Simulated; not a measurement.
# H2Cl2Eu2, r2SCAN: a self-consistent calculation at fixed positions

Program: an electronic-structure code (development build), plane waves with its own PAW datasets. The cell is a known structure type with other elements put in, at an estimated volume. It was generated, and needn't be a real material. It carries a charge of +1 e.

## Input

Lengths are in Å, energies in eV and positions fractional. Keys for the starting density, mixing and convergence are left out.

```yaml
crystal:
  lattice:
    - [1.92672828, 3.33718945, 0.0]
    - [-1.92672828, 3.33718945, 0.0]
    - [-1.92672828, 1.11239283, 9.4263119]
  atoms:
    - { symbol: H, position: [0.198, 0.604, 0.594] }
    - { symbol: H, position: [0.802, 0.396, 0.406] }
    - { symbol: Cl, position: [0.3893, 0.2214, 0.1679] }
    - { symbol: Cl, position: [0.6107, 0.7786, 0.8321] }
    - { symbol: Eu, position: [0.11723, 0.76554, 0.35169] }
    - { symbol: Eu, position: [0.88277, 0.23446, 0.64831] }
kpoints:
  mp_grid: { grid: [5, 6, 2], shift: [0.5, 0.5, 0.5] }
magnetization:
  spin_polarized: true
scf:
  occupations: { method: fermi_dirac }
hamiltonian:
  pseudopotentials: { kind: paw }
  xc: r2scan
total_charge: 1
basis:
  ecutwfc: 500
```

## Result

- Free energy: -19775.8770 eV per cell, -3295.9795 eV per atom (its zero depends on the PAW datasets)
- Energy extrapolated to zero smearing: -19775.8057 eV per cell
- Valence electrons: 49
- k-points at the start of the run: 30
- Spin: collinear
- Total spin moment of the cell: about 13.0 μB

Electrons near each atom are the smooth valence density's integral over a sphere (radii in Å: H 0.66, Cl 1.28, Eu 1.40). The spheres may overlap, only waves up to 11 Å⁻¹ are summed, and the values aren't ionic charges. The spin moments are the program's own, from other spheres that don't overlap.

| Atom | Electrons | Spin moment, μB |
|---|---|---|
| H 1 | 0.71 | -0.02 |
| H 2 | 0.71 | -0.02 |
| Cl 3 | 6.17 | -0.07 |
| Cl 4 | 6.17 | -0.07 |
| Eu 5 | 14.66 | 6.27 |
| Eu 6 | 14.66 | 6.27 |

Long-wave Fourier components of the smooth valence density, as the integral over the cell of the density times exp(-iG·r), in electrons:

| h k l | d, Å | Re | Im |
|---|---|---|---|
| 0 0 1 | 9.426 | -13.7 | 0.00 |
| 0 0 2 | 4.713 | -12.2 | 0.00 |
| 1 1 0 | 3.314 | 9.97 | 0.00 |
| 0 1 1 | 3.314 | 9.97 | 0.00 |
| 1 0 0 | 3.314 | 9.97 | 0.00 |
| 0 1 0 | 3.248 | 2.00 | 0.00 |
| 1 0 -1 | 3.248 | 2.00 | 0.00 |
| 1 1 1 | 3.248 | 2.00 | 0.00 |
| 0 0 3 | 3.142 | 11.8 | 0.00 |
| 0 1 2 | 3.018 | -25.3 | 0.00 |
| 1 0 1 | 3.018 | -25.3 | 0.00 |
| 1 1 -1 | 3.018 | -25.3 | 0.00 |
| 0 1 -1 | 2.874 | -8.00 | 0.00 |
| 1 0 -2 | 2.874 | -8.00 | 0.00 |

This state isn't known to be the ground state.
